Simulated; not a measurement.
# Sr2H8N4, a composed functional: a self-consistent calculation at fixed positions

Program: an electronic-structure code (development build), plane waves with its own PAW datasets. The cell is a crystal's, with a point defect. It was generated, and needn't be a real material.

## Input

Lengths are in Å, energies in eV and positions fractional. Keys for the starting density, mixing and convergence are left out.

```yaml
crystal:
  lattice:
    - [0.008886, 5.417796, 0.084314]
    - [5.491248, 0.008886, 0.058586]
    - [2.691438, 2.628965, -5.396946]
  atoms:
    - { symbol: Sr, position: [0.004503, 0.999671, 0.996057] }
    - { symbol: Sr, position: [0.751932, 0.251108, 0.499068] }
    - { symbol: H, position: [0.246712, 0.240723, 0.521823] }
    - { symbol: "N", position: [0.98628, 0.486101, 0.024589] }
    - { symbol: "N", position: [0.510094, 0.013645, 0.98171] }
    - { symbol: "N", position: [0.748884, 0.766953, 0.483903] }
    - { symbol: H, position: [0.866169, 0.696307, 0.594874] }
    - { symbol: H, position: [0.45215, 0.790827, 0.10683] }
    - { symbol: H, position: [0.545479, 0.706809, 0.588424] }
    - { symbol: H, position: [0.452416, 0.106943, 0.102187] }
    - { symbol: H, position: [0.87441, 0.546603, 0.913203] }
    - { symbol: H, position: [0.308396, 0.1402, 0.400079] }
    - { symbol: "N", position: [0.209294, 0.543461, 0.901416] }
    - { symbol: H, position: [0.298635, 0.465923, 0.394811] }
kpoints:
  mp_grid: { grid: [4, 4, 4], shift: [0.0, 0.0, 0.0] }
magnetization:
  spin_polarized: false
scf:
  occupations: { method: cold, width: 0.0192 }
  lower_state_search: "off"
hamiltonian:
  pseudopotentials: { kind: paw }
  xc:
    exchange: { pbe: { weight: 1.0, kappa: 1.054, mu: 0.2128 } }
    correlation: pbe
basis:
  ecutwfc: 420
```

## Result

- Free energy: -8750.2069 eV per cell, -625.0148 eV per atom (its zero depends on the PAW datasets)
- Energy extrapolated to zero smearing: -8750.2069 eV per cell
- Valence electrons: 48
- k-points at the start of the run: 36
- Spin: not polarised

Electrons near each atom are the smooth valence density's integral over a sphere (radii in Å: Sr 1.40, H 0.66, N 1.02). The spheres may overlap, only waves up to 11 Å⁻¹ are summed, and the values aren't ionic charges.

| Atom | Electrons |
|---|---|
| Sr 1 | 8.02 |
| Sr 2 | 8.03 |
| H 3 | 0.63 |
| N 4 | 5.96 |
| N 5 | 5.10 |
| N 6 | 5.16 |
| H 7 | 0.83 |
| H 8 | 0.79 |
| H 9 | 0.97 |
| H 10 | 0.90 |
| H 11 | 0.92 |
| H 12 | 0.63 |
| N 13 | 5.67 |
| H 14 | 0.63 |

Long-wave Fourier components of the smooth valence density, as its integral over the cell times exp(-iG·r), in electrons:

| h k l | d, Å | Re | Im |
|---|---|---|---|
| 0 0 1 | 5.465 | 6.14 | 1.38 |
| 0 1 0 | 4.949 | 2.83 | -1.69 |
| 1 0 0 | 4.914 | 6.00 | 6.24 |
| 0 1 1 | 4.865 | 2.55 | 1.24 |
| 1 0 1 | 4.794 | 8.37 | -11.8 |
| 1 1 1 | 3.861 | -4.89 | 2.78 |
| 1 -1 0 | 3.850 | -4.80 | 3.05 |
| 1 1 0 | 3.210 | -3.60 | 3.04 |
| 1 -1 -1 | 3.158 | -3.32 | 2.24 |
| 1 -1 1 | 3.137 | -6.04 | 0.44 |
| 1 1 2 | 3.100 | -6.49 | 0.84 |
| 1 0 -1 | 3.067 | 4.14 | -9.78 |
| 0 1 -1 | 3.066 | 3.49 | 3.40 |
| 0 1 2 | 3.006 | 3.96 | -3.66 |

This state isn't known to be the ground state.
